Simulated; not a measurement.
# Ag6Te4Cs2, a composed functional: a self-consistent calculation at fixed positions

Program: an electronic-structure code (development build), plane waves with its own PAW datasets. The cell is a crystal's, with a point defect. It was generated, and needn't be a real material.

## Input

Lengths are in Å, energies in eV and positions fractional. Keys for the starting density, mixing and convergence are left out.

```yaml
crystal:
  lattice:
    - [-0.008206, 4.658985, 0.008708]
    - [8.969941, -2.345085, 0.129407]
    - [3.537193, -0.022282, -8.380595]
  atoms:
    - { symbol: Ag, position: [0.687736, 0.383605, 0.54393] }
    - { symbol: Ag, position: [0.322448, 0.616914, 0.456366] }
    - { symbol: Te, position: [0.519282, 0.046646, 0.781204] }
    - { symbol: Te, position: [0.477766, 0.959606, 0.230726] }
    - { symbol: Te, position: [0.19524, 0.406452, 0.304162] }
    - { symbol: Ag, position: [0.78877, 0.598377, 0.695797] }
    - { symbol: Ag, position: [0.046517, 0.12206, 0.590526] }
    - { symbol: Te, position: [0.936731, 0.877654, 0.407445] }
    - { symbol: Cs, position: [0.142697, 0.272037, 0.960722] }
    - { symbol: Cs, position: [0.84122, 0.726487, 0.050805] }
    - { symbol: Ag, position: [0.581274, 0.173227, 0.374139] }
    - { symbol: Ag, position: [0.407763, 0.832015, 0.619603] }
kpoints:
  mp_grid: { grid: [4, 2, 2], shift: [0.5, 0.0, 0.0] }
magnetization:
  spin_polarized: false
scf:
  occupations: { method: methfessel_paxton, width: 0.0444 }
  lower_state_search: "off"
hamiltonian:
  pseudopotentials: { kind: paw }
  xc: { exchange: r2scan, correlation: pbe }
basis:
  ecutwfc: 500
```

## Result

- Free energy: -84971.7013 eV per cell, -7080.9751 eV per atom (its zero depends on the PAW datasets)
- Energy extrapolated to zero smearing: -84971.7013 eV per cell
- Valence electrons: 196
- k-points at the start of the run: 8
- Spin: not polarised

Electrons near each atom are the smooth valence density's integral over a sphere (radii in Å: Ag 1.40, Te 1.40, Cs 1.40). The spheres may overlap, only waves up to 11 Å⁻¹ are summed, and the values aren't ionic charges.

| Atom | Electrons |
|---|---|
| Ag 1 | 17.97 |
| Ag 2 | 18.01 |
| Te 3 | 14.16 |
| Te 4 | 14.24 |
| Te 5 | 14.14 |
| Ag 6 | 18.01 |
| Ag 7 | 18.02 |
| Te 8 | 14.17 |
| Cs 9 | 6.70 |
| Cs 10 | 6.70 |
| Ag 11 | 18.03 |
| Ag 12 | 18.03 |

Long-wave Fourier components of the smooth valence density, as its integral over the cell times exp(-iG·r), in electrons:

| h k l | d, Å | Re | Im |
|---|---|---|---|
| 0 0 1 | 8.432 | -79.4 | 3.46 |
| 0 1 0 | 8.312 | 13.3 | -0.82 |
| 0 1 1 | 7.488 | -3.49 | -0.79 |
| 0 1 -1 | 5.048 | 13.6 | 1.68 |
| 0 1 2 | 4.503 | -0.38 | -0.93 |
| 1 -1 0 | 4.488 | -19.3 | -1.32 |
| 1 0 0 | 4.484 | -23.7 | 3.36 |
| 0 2 1 | 4.448 | 23.3 | 3.90 |
| 0 0 2 | 4.216 | 2.28 | -4.03 |
| 0 2 0 | 4.156 | 8.22 | -7.29 |
| 1 -1 -1 | 4.146 | -9.46 | -3.95 |
| 1 0 1 | 4.129 | -8.55 | 1.87 |
| 1 0 -1 | 3.808 | 24.1 | -3.11 |
| 1 -1 1 | 3.800 | 22.7 | 2.48 |

This state isn't known to be the ground state.
